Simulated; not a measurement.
# YbNO2SPr2, r2SCAN +U: a self-consistent calculation at fixed positions

Program: an electronic-structure code (development build), plane waves with its own PAW datasets. The cell is a stack of two films. It was generated, and needn't be a real material.

## Input

Lengths are in Å, energies in eV and positions fractional. Keys for the starting density, mixing and convergence are left out.

```yaml
crystal:
  lattice:
    - [3.649472, -0.105226, -0.033485]
    - [1.733608, 3.051067, -0.067871]
    - [-0.103722, -0.182874, 11.747635]
  atoms:
    - { symbol: Yb, position: [0.958389, 0.612404, 0.043087], spin: 1.0 }
    - { symbol: "N", position: [0.656504, 0.194154, 0.16807], spin: 0.0 }
    - { symbol: O, position: [0.020618, 0.968349, 0.600482], spin: 0.0 }
    - { symbol: O, position: [0.758905, 0.597303, 0.420156], spin: 0.0 }
    - { symbol: S, position: [0.444827, 0.259727, 0.896568], spin: 0.0 }
    - { symbol: Pr, position: [0.099255, 0.933803, 0.355595], spin: 2.0 }
    - { symbol: Pr, position: [0.649833, 0.619602, 0.665678], spin: 2.0 }
kpoints:
  mp_grid: { grid: [6, 6, 2], shift: [0.0, 0.0, 0.5] }
magnetization:
  spin_polarized: true
scf:
  occupations: { method: fermi_dirac }
  lower_state_search: full
hamiltonian:
  pseudopotentials: { kind: paw }
  xc: r2scan
  hubbard:
    projectors: all-electron-ortho-atomic
    sites: [{ species: Pr, l: f, u_eff: 5.36 }]
basis:
  ecutwfc: 500
```

## Result

- Free energy: -30139.9614 eV per cell, -4305.7088 eV per atom (its zero depends on the PAW datasets)
- Energy extrapolated to zero smearing: -30139.9210 eV per cell
- Valence electrons: 73
- k-points at the start of the run: 36
- Spin: collinear
- Total spin moment of the cell: about 3.0 μB

Electrons near each atom are the smooth valence density's integral over a sphere (radii in Å: Yb 1.40, N 1.02, O 0.95, S 1.32, Pr 1.40). The spheres may overlap, only waves up to 11 Å⁻¹ are summed, and the values aren't ionic charges. The spin moments are the program's own, from other spheres that don't overlap.

| Atom | Electrons | Spin moment, μB |
|---|---|---|
| Yb 1 | 22.10 | -0.63 |
| N 2 | 4.61 | -0.36 |
| O 3 | 5.79 | -0.03 |
| O 4 | 5.80 | -0.03 |
| S 5 | 5.46 | -0.04 |
| Pr 6 | 10.54 | 1.87 |
| Pr 7 | 10.53 | 1.88 |

Long-wave Fourier components of the smooth valence density, as its integral over the cell times exp(-iG·r), in electrons:

| h k l | d, Å | Re | Im |
|---|---|---|---|
| 0 0 1 | 11.741 | 5.87 | -5.54 |
| 0 0 2 | 5.871 | 14.5 | -9.70 |
| 0 0 3 | 3.914 | 22.9 | -13.0 |
| 1 0 0 | 3.225 | 18.0 | 12.1 |
| 1 0 -1 | 3.110 | 7.05 | 9.24 |
| 1 0 1 | 3.110 | 7.40 | -7.43 |
| 0 1 0 | 3.099 | -9.76 | 14.6 |
| 1 1 0 | 3.064 | -6.93 | 2.42 |
| 0 1 -1 | 3.021 | -13.9 | 0.98 |
| 1 1 -1 | 2.989 | -22.8 | 15.9 |
| 0 1 1 | 2.972 | -12.1 | -0.80 |
| 1 1 1 | 2.941 | -13.2 | 17.4 |
| 0 0 4 | 2.935 | -9.56 | -6.21 |
| 1 0 -2 | 2.827 | 7.79 | 8.43 |

This state isn't known to be the ground state. An open f shell has many self-consistent states, and a run often ends in a higher one.
